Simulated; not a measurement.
# OsO6TeBa2, PBEsol: a self-consistent calculation at fixed positions

Program: an electronic-structure code (development build), plane waves with its own PAW datasets. The cell is a known structure type with other elements put in, at an estimated volume. It was generated, and needn't be a real material.

## Input

Lengths are in Å, energies in eV and positions fractional. Keys for the starting density, mixing and convergence are left out.

```yaml
crystal:
  lattice:
    - [0.0, 5.592829, 0.0]
    - [5.592829, 0.0, 0.0]
    - [2.796415, 2.796415, -4.323255]
  atoms:
    - { symbol: Os, position: [0.0, 0.0, 0.0] }
    - { symbol: O, position: [0.244, 0.263, 0.0] }
    - { symbol: O, position: [0.263, 0.756, 0.0] }
    - { symbol: O, position: [0.756, 0.737, 0.0] }
    - { symbol: O, position: [0.737, 0.244, 0.0] }
    - { symbol: Te, position: [0.5, 0.5, 0.0] }
    - { symbol: O, position: [0.281, 0.281, 0.438] }
    - { symbol: O, position: [0.719, 0.719, 0.562] }
    - { symbol: Ba, position: [0.75, 0.25, 0.5] }
    - { symbol: Ba, position: [0.25, 0.75, 0.5] }
kpoints:
  mp_grid: { grid: [4, 4, 4], shift: [0.0, 0.0, 0.0] }
magnetization:
  spin_polarized: false
scf:
  occupations: { method: gaussian, width: 0.0977 }
  lower_state_search: "off"
hamiltonian:
  pseudopotentials: { kind: paw }
  xc: pbesol
basis:
  ecutwfc: 420
```

## Result

- Free energy: -33242.8843 eV per cell, -3324.2884 eV per atom (its zero depends on the PAW datasets)
- Energy extrapolated to zero smearing: -33242.8672 eV per cell
- Valence electrons: 88
- k-points at the start of the run: 14
- Spin: not polarised

Electrons near each atom are the smooth valence density's integral over a sphere (radii in Å: Os 1.40, O 0.95, Te 1.40, Ba 1.40). The spheres may overlap, only waves up to 11 Å⁻¹ are summed, and the values aren't ionic charges.

| Atom | Electrons |
|---|---|
| Os 1 | 15.09 |
| O 2 | 5.77 |
| O 3 | 5.77 |
| O 4 | 5.77 |
| O 5 | 5.77 |
| Te 6 | 15.42 |
| O 7 | 5.72 |
| O 8 | 5.72 |
| Ba 9 | 7.41 |
| Ba 10 | 7.41 |

Long-wave Fourier components of the smooth valence density, as its integral over the cell times exp(-iG·r), in electrons:

| h k l | d, Å | Re | Im |
|---|---|---|---|
| 0 1 1 | 4.696 | -2.38 | 0.00 |
| 1 0 1 | 4.696 | -2.38 | 0.00 |
| 0 1 0 | 4.696 | -2.38 | 0.00 |
| 1 0 0 | 4.696 | -2.38 | 0.00 |
| 0 0 1 | 4.323 | 23.4 | 0.00 |
| 1 1 1 | 3.955 | 22.3 | 0.00 |
| 1 -1 0 | 3.955 | 22.3 | 0.00 |
| 1 1 2 | 2.918 | 16.0 | 0.00 |
| 1 -1 1 | 2.918 | 16.0 | 0.00 |
| 1 -1 -1 | 2.918 | 16.0 | 0.00 |
| 1 1 0 | 2.918 | 16.0 | 0.00 |
| 0 2 1 | 2.796 | 14.6 | 0.00 |
| 2 0 1 | 2.796 | 14.6 | 0.00 |
| 0 1 2 | 2.562 | 3.59 | 0.00 |

This state isn't known to be the ground state.
